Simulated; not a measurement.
# Ga4Mn4, PBE: a self-consistent calculation at fixed positions

Program: an electronic-structure code (development build), plane waves with its own PAW datasets. The system is an isolated atom, molecule or cluster in a periodic box.

## Input

Lengths are in Å, energies in eV and positions fractional. Keys for the starting density, mixing and convergence are left out.

```yaml
crystal:
  lattice:
    - [17.346808, 0.0, 0.0]
    - [0.0, 17.346808, 0.0]
    - [0.0, 0.0, 17.346808]
  atoms:
    - { symbol: Ga, position: [0.5, 0.5, 0.5] }
    - { symbol: Mn, position: [0.416421151, 0.583578849, 0.416421151], spin: 4.5 }
    - { symbol: Mn, position: [0.583578849, 0.583578849, 0.583578849], spin: 4.5 }
    - { symbol: Mn, position: [0.583578849, 0.416421151, 0.416421151], spin: 4.5 }
    - { symbol: Ga, position: [0.5, 0.5, 0.667157697] }
    - { symbol: Ga, position: [0.667157697, 0.5, 0.5] }
    - { symbol: Mn, position: [0.416421151, 0.416421151, 0.583578849], spin: 4.5 }
    - { symbol: Ga, position: [0.5, 0.667157697, 0.5] }
kpoints:
  mp_grid: { grid: [1, 1, 1], shift: [0.0, 0.0, 0.0] }
magnetization:
  spin_polarized: true
scf:
  occupations: { method: gaussian, width: 0.0191 }
hamiltonian:
  pseudopotentials: { kind: paw }
  xc: pbe
basis:
  ecutwfc: 420
```

## Result

- Free energy: -30713.8527 eV per cell, -3839.2316 eV per atom (its zero depends on the PAW datasets)
- Energy extrapolated to zero smearing: -30713.8527 eV per cell
- Valence electrons: 112
- k-points at the start of the run: 1
- Spin: collinear
- Total spin moment of the cell: about 16.0 μB

Electrons near each atom are the smooth valence density's integral over a sphere (radii in Å: Ga 1.40, Mn 1.40). The spheres may overlap, only waves up to 11 Å⁻¹ are summed, and the values aren't ionic charges. The spin moments are the program's own, from other spheres that don't overlap.

| Atom | Electrons | Spin moment, μB |
|---|---|---|
| Ga 1 | 12.17 | -0.14 |
| Mn 2 | 13.89 | 3.99 |
| Mn 3 | 14.18 | 3.46 |
| Mn 4 | 13.89 | 3.99 |
| Ga 5 | 11.82 | -0.12 |
| Ga 6 | 11.82 | -0.12 |
| Mn 7 | 13.89 | 3.99 |
| Ga 8 | 11.82 | -0.12 |

Long-wave Fourier components of the smooth valence density, as its integral over the cell times exp(-iG·r), in electrons:

| h k l | d, Å | Re | Im |
|---|---|---|---|
| 0 0 1 | 17.347 | -96.0 | 11.2 |
| 0 1 0 | 17.347 | -96.0 | 11.2 |
| 1 0 0 | 17.347 | -96.0 | 11.2 |
| 0 1 1 | 12.266 | 81.5 | -22.1 |
| 0 1 -1 | 12.266 | 81.6 | 0.00 |
| 1 0 1 | 12.266 | 81.5 | -22.1 |
| 1 0 -1 | 12.266 | 81.6 | 0.00 |
| 1 1 0 | 12.266 | 81.5 | -22.1 |
| 1 -1 0 | 12.266 | 81.6 | 0.00 |
| 1 1 1 | 10.015 | -68.2 | 25.5 |
| 1 1 -1 | 10.015 | -68.4 | 18.1 |
| 1 -1 1 | 10.015 | -68.4 | 18.1 |
| 1 -1 -1 | 10.015 | -68.4 | -18.1 |
| 0 0 2 | 8.673 | 59.0 | -10.7 |

A later search on this cell and these settings reached a state 21 meV per atom lower, so the state above isn't the ground state.
